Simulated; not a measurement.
# Ba2PdO3, HSE06: a self-consistent calculation at fixed positions

Program: an electronic-structure code (development build), plane waves with its own PAW datasets. The cell is strained, with displaced atoms. It was generated, and needn't be a real material.

## Input

Lengths are in Å, energies in eV and positions fractional. Keys for the starting density, mixing and convergence are left out.

```yaml
crystal:
  lattice:
    - [-0.012999, 0.026207, 3.687203]
    - [-0.038077, -4.12613, -0.027872]
    - [6.889786, 2.112187, -1.852258]
  atoms:
    - { symbol: Ba, position: [0.340976, 0.343637, 0.706756] }
    - { symbol: Ba, position: [0.652974, 0.648906, 0.289458] }
    - { symbol: Pd, position: [0.999618, 0.01913, 0.999191], spin: 1.0 }
    - { symbol: O, position: [0.98803, 0.508175, 0.007164] }
    - { symbol: O, position: [0.157497, 0.138385, 0.297711] }
    - { symbol: O, position: [0.858024, 0.851617, 0.696117] }
kpoints:
  mp_grid: { grid: [3, 3, 2], shift: [0, 0, 0] }
magnetization:
  spin_polarized: true
scf:
  occupations: { method: fermi_dirac, width: 0.0577 }
hamiltonian:
  pseudopotentials: { kind: paw }
  xc: hse06
basis:
  ecutwfc: 420
```

## Result

The hybrid ran on the mesh above. Its free energy and density were then corrected to a 5×5×3 mesh, by adding the change that a PBE run showed between the two meshes.

- Free energy: -20590.0545 eV per cell, -3431.6757 eV per atom (its zero depends on the PAW datasets)
- Valence electrons: 56
- k-points at the start of the run: 10
- Spin: collinear, with every site's spin moment under 0.01 μB

Electrons near each atom are the smooth valence density's integral over a sphere (radii in Å: Ba 1.40, Pd 1.40, O 0.95). The spheres may overlap, only waves up to 11 Å⁻¹ are summed, and the values aren't ionic charges.

| Atom | Electrons |
|---|---|
| Ba 1 | 7.41 |
| Ba 2 | 7.42 |
| Pd 3 | 17.48 |
| O 4 | 5.70 |
| O 5 | 5.65 |
| O 6 | 5.64 |

Long-wave Fourier components of the smooth valence density, as its integral over the cell times exp(-iG·r), in electrons:

| h k l | d, Å | Re | Im |
|---|---|---|---|
| 0 0 1 | 6.863 | 14.5 | -0.31 |
| 0 1 -1 | 3.971 | 7.55 | -1.72 |
| 0 1 0 | 3.931 | 9.01 | -1.31 |
| 1 0 -1 | 3.567 | 17.7 | 0.11 |
| 1 0 0 | 3.554 | 18.7 | 0.03 |
| 0 0 2 | 3.432 | 2.05 | -0.79 |
| 0 1 -2 | 3.092 | 4.69 | -1.68 |
| 0 1 1 | 3.036 | 5.02 | -1.11 |
| 1 0 -2 | 2.881 | 12.7 | 1.35 |
| 1 0 1 | 2.861 | 13.0 | 0.65 |
| 1 -1 0 | 2.768 | 20.9 | 0.06 |
| 1 1 -1 | 2.730 | 20.5 | -1.75 |
| 1 -1 1 | 2.574 | 1.67 | 1.11 |
| 1 -1 -1 | 2.561 | 2.54 | 0.71 |

This state isn't known to be the ground state.
